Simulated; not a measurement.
# Ni2Se2Tl, r2SCAN with spin-orbit coupling: a self-consistent calculation at fixed positions

Program: an electronic-structure code (development build), plane waves with its own PAW datasets. The cell is a crystal's, with a point defect. It was generated, and needn't be a real material.

## Input

Lengths are in Å, energies in eV and positions fractional. Keys for the starting density, mixing and convergence are left out.

```yaml
crystal:
  lattice:
    - [-0.002845, 3.951643, 0.001447]
    - [3.951174, -0.002845, 0.001541]
    - [1.971493, 1.971889, -6.900768]
  atoms:
    - { symbol: Ni, position: [0.742145, 0.24461, 0.496587] }
    - { symbol: Se, position: [0.22594, 0.759343, 0.513809] }
    - { symbol: Se, position: [0.363288, 0.372346, 0.287176] }
    - { symbol: Ni, position: [0.636443, 0.611673, 0.725805] }
    - { symbol: Tl, position: [0.000417, 0.011468, 0.008034] }
kpoints:
  mp_grid: { grid: [5, 5, 3], shift: [0.0, 0.0, 0.5] }
magnetization:
  noncollinear: true
  spin_orbit: true
scf:
  occupations: { method: gaussian, width: 0.0287 }
hamiltonian:
  pseudopotentials: { kind: paw_fr }
  xc: r2scan
basis:
  ecutwfc: 500
```

## Result

- Free energy: -34060.5519 eV per cell, -6812.1104 eV per atom (its zero depends on the PAW datasets)
- Energy extrapolated to zero smearing: -34060.5514 eV per cell
- Valence electrons: 81
- k-points at the start of the run: 38
- Spin: spinor wavefunctions, with every site's spin moment under 0.01 μB

Electrons near each atom are the smooth valence density's integral over a sphere (radii in Å: Ni 1.38, Se 1.40, Tl 1.40). The spheres may overlap, only waves up to 11 Å⁻¹ are summed, and the values aren't ionic charges.

| Atom | Electrons |
|---|---|
| Ni 1 | 17.51 |
| Se 2 | 15.05 |
| Se 3 | 15.08 |
| Ni 4 | 17.37 |
| Tl 5 | 11.15 |

Long-wave Fourier components of the smooth valence density, as the integral over the cell of the density times exp(-iG·r), in electrons:

| h k l | d, Å | Re | Im |
|---|---|---|---|
| 0 0 1 | 6.902 | -26.2 | 2.84 |
| 1 0 0 | 3.800 | -8.22 | 4.81 |
| 0 1 0 | 3.799 | -10.3 | -2.52 |
| 1 0 1 | 3.798 | -8.15 | -4.55 |
| 0 1 1 | 3.798 | -8.57 | -0.60 |
| 0 0 2 | 3.451 | 9.51 | -1.37 |
| 1 0 -1 | 2.999 | 25.9 | -0.61 |
| 0 1 -1 | 2.999 | 26.7 | 6.00 |
| 1 0 2 | 2.997 | 27.0 | -0.89 |
| 0 1 2 | 2.997 | 33.2 | -5.87 |
| 1 -1 0 | 2.796 | 6.41 | -3.39 |
| 1 1 1 | 2.792 | 6.10 | -1.57 |
| 1 -1 1 | 2.591 | 26.4 | 4.77 |
| 1 -1 -1 | 2.591 | 21.0 | 0.83 |

A later search on this cell and these settings reached a state 3.9 meV per atom lower, so the state above isn't the ground state.
